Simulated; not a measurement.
# Al2W2O8, PBE: a self-consistent calculation at fixed positions

Program: an electronic-structure code (development build), plane waves with its own PAW datasets. The cell is a slab in vacuum. It was generated, and needn't be a real material.

## Input

Lengths are in Å, energies in eV and positions fractional. Keys for the starting density, mixing and convergence are left out.

```yaml
crystal:
  lattice:
    - [5.424792, 0.0, 0.0]
    - [2.248209, 4.79307, 0.0]
    - [0.0, 0.0, 18.38439062]
  atoms:
    - { symbol: Al, position: [0.26332, 0.271495, 0.60084884] }
    - { symbol: Al, position: [0.746224, 0.756483, 0.59065011] }
    - { symbol: W, position: [0.768541, 0.242008, 0.47565923] }
    - { symbol: W, position: [0.226586, 0.790628, 0.47657862] }
    - { symbol: O, position: [0.41545, 0.890573, 0.39915116] }
    - { symbol: O, position: [0.102725, 0.611187, 0.54775425] }
    - { symbol: O, position: [0.605506, 0.113739, 0.54161447] }
    - { symbol: O, position: [0.912232, 0.38704, 0.39925172] }
    - { symbol: O, position: [0.121578, 0.120801, 0.52626789] }
    - { symbol: O, position: [0.884265, 0.875298, 0.42015268] }
    - { symbol: O, position: [0.413172, 0.396622, 0.42536087] }
    - { symbol: O, position: [0.592333, 0.590862, 0.51825773] }
kpoints:
  mp_grid: { grid: [4, 4, 1], shift: [0.0, 0.0, 0.0] }
magnetization:
  spin_polarized: false
scf:
  occupations: { method: fermi_dirac }
hamiltonian:
  pseudopotentials: { kind: paw }
  xc: pbe
basis:
  ecutwfc: 420
efield:
  axis: 3
  dipole_correction: true
```

## Result

- Free energy: -26378.7415 eV per cell, -2198.2285 eV per atom (its zero depends on the PAW datasets)
- Energy extrapolated to zero smearing: -26378.6339 eV per cell
- Valence electrons: 82
- k-points at the start of the run: 10
- Spin: not polarised

Electrons near each atom are the smooth valence density's integral over a sphere (radii in Å: Al 1.40, W 1.40, O 0.95). The spheres may overlap, only waves up to 11 Å⁻¹ are summed, and the values aren't ionic charges.

| Atom | Electrons |
|---|---|
| Al 1 | 2.53 |
| Al 2 | 2.50 |
| W 3 | 13.77 |
| W 4 | 13.43 |
| O 5 | 5.41 |
| O 6 | 5.86 |
| O 7 | 5.91 |
| O 8 | 5.44 |
| O 9 | 5.93 |
| O 10 | 5.57 |
| O 11 | 5.58 |
| O 12 | 5.92 |

Long-wave Fourier components of the smooth valence density, as its integral over the cell times exp(-iG·r), in electrons:

| h k l | d, Å | Re | Im |
|---|---|---|---|
| 0 0 1 | 18.384 | -75.0 | -8.68 |
| 0 0 2 | 9.192 | 57.1 | 14.5 |
| 0 0 3 | 6.128 | -35.0 | -15.2 |
| 1 0 0 | 4.911 | 1.38 | 0.22 |
| 0 1 0 | 4.793 | 1.91 | -0.75 |
| 1 0 1 | 4.745 | -0.28 | -0.19 |
| 1 0 -1 | 4.745 | -2.30 | -0.15 |
| 0 1 1 | 4.638 | -1.46 | 0.30 |
| 0 1 -1 | 4.638 | -2.26 | 1.25 |
| 0 0 4 | 4.596 | 15.8 | 10.3 |
| 1 1 0 | 4.522 | 16.1 | -1.03 |
| 1 1 1 | 4.391 | -19.7 | -3.13 |
| 1 1 -1 | 4.391 | -13.7 | 4.26 |
| 1 0 2 | 4.332 | -0.64 | 0.02 |

This state isn't known to be the ground state.
